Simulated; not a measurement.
# Cl8Cu2Rb4, r2SCAN: a self-consistent calculation at fixed positions

Program: an electronic-structure code (development build), plane waves with its own PAW datasets. The cell is strained, with displaced atoms. It was generated, and needn't be a real material.

## Input

Lengths are in Å, energies in eV and positions fractional. Keys for the starting density, mixing and convergence are left out.

```yaml
crystal:
  lattice:
    - [-0.158913, 6.953978, 0.162044]
    - [7.622545, -3.648488, 0.030618]
    - [-0.103304, -0.161819, -6.816736]
  atoms:
    - { symbol: Cl, position: [0.147088, 0.316871, 0.001717] }
    - { symbol: Cl, position: [0.355005, 0.686954, 0.499581] }
    - { symbol: Cl, position: [0.871542, 0.692648, 0.002084] }
    - { symbol: Cl, position: [0.651306, 0.279868, 0.508017] }
    - { symbol: Cl, position: [0.262696, 0.020876, 0.751086] }
    - { symbol: Cl, position: [0.238132, 0.01228, 0.263691] }
    - { symbol: Cl, position: [0.740463, 0.968722, 0.203617] }
    - { symbol: Cl, position: [0.749762, 0.036735, 0.720371] }
    - { symbol: Cu, position: [0.018804, 0.996808, 0.019981] }
    - { symbol: Cu, position: [0.514023, 0.017796, 0.459158] }
    - { symbol: Rb, position: [0.368732, 0.712164, 0.005842] }
    - { symbol: Rb, position: [0.120283, 0.246049, 0.528844] }
    - { symbol: Rb, position: [0.668055, 0.297757, 0.027911] }
    - { symbol: Rb, position: [0.860722, 0.724217, 0.471908] }
kpoints:
  mp_grid: { grid: [3, 3, 3], shift: [0.0, 0.5, 0.0] }
magnetization:
  spin_polarized: false
scf:
  occupations: { method: fermi_dirac, width: 0.0203 }
  lower_state_search: "off"
hamiltonian:
  pseudopotentials: { kind: paw }
  xc: r2scan
basis:
  ecutwfc: 500
```

## Result

- Free energy: -35062.7086 eV per cell, -2504.4792 eV per atom (its zero depends on the PAW datasets)
- Energy extrapolated to zero smearing: -35062.6997 eV per cell
- Valence electrons: 130
- k-points at the start of the run: 14
- Spin: not polarised

Electrons near each atom are the smooth valence density's integral over a sphere (radii in Å: Cl 1.28, Cu 1.40, Rb 1.40). The spheres may overlap, only waves up to 11 Å⁻¹ are summed, and the values aren't ionic charges.

| Atom | Electrons |
|---|---|
| Cl 1 | 6.25 |
| Cl 2 | 6.21 |
| Cl 3 | 6.27 |
| Cl 4 | 6.43 |
| Cl 5 | 6.27 |
| Cl 6 | 6.39 |
| Cl 7 | 6.35 |
| Cl 8 | 6.28 |
| Cu 9 | 18.62 |
| Cu 10 | 18.84 |
| Rb 11 | 7.51 |
| Rb 12 | 7.52 |
| Rb 13 | 7.49 |
| Rb 14 | 7.48 |

Long-wave Fourier components of the smooth valence density, as its integral over the cell times exp(-iG·r), in electrons:

| h k l | d, Å | Re | Im |
|---|---|---|---|
| 0 1 0 | 7.534 | 47.3 | -3.37 |
| 0 0 1 | 6.809 | 0.77 | -7.87 |
| 1 -1 0 | 6.420 | -0.26 | -1.70 |
| 1 0 0 | 6.197 | 1.61 | 0.63 |
| 0 1 -1 | 5.133 | -6.94 | 9.09 |
| 0 1 1 | 4.974 | 0.91 | -2.14 |
| 1 -1 -1 | 4.745 | 30.4 | -1.32 |
| 1 0 -1 | 4.716 | 27.8 | -4.84 |
| 1 -1 1 | 4.601 | 25.7 | -0.48 |
| 1 0 1 | 4.460 | 31.9 | -0.45 |
| 1 -2 0 | 4.163 | 2.26 | -6.90 |
| 1 1 0 | 3.982 | 0.75 | 0.20 |
| 0 2 0 | 3.767 | 14.6 | -7.64 |
| 1 -2 -1 | 3.556 | 32.7 | 2.84 |

This state isn't known to be the ground state.
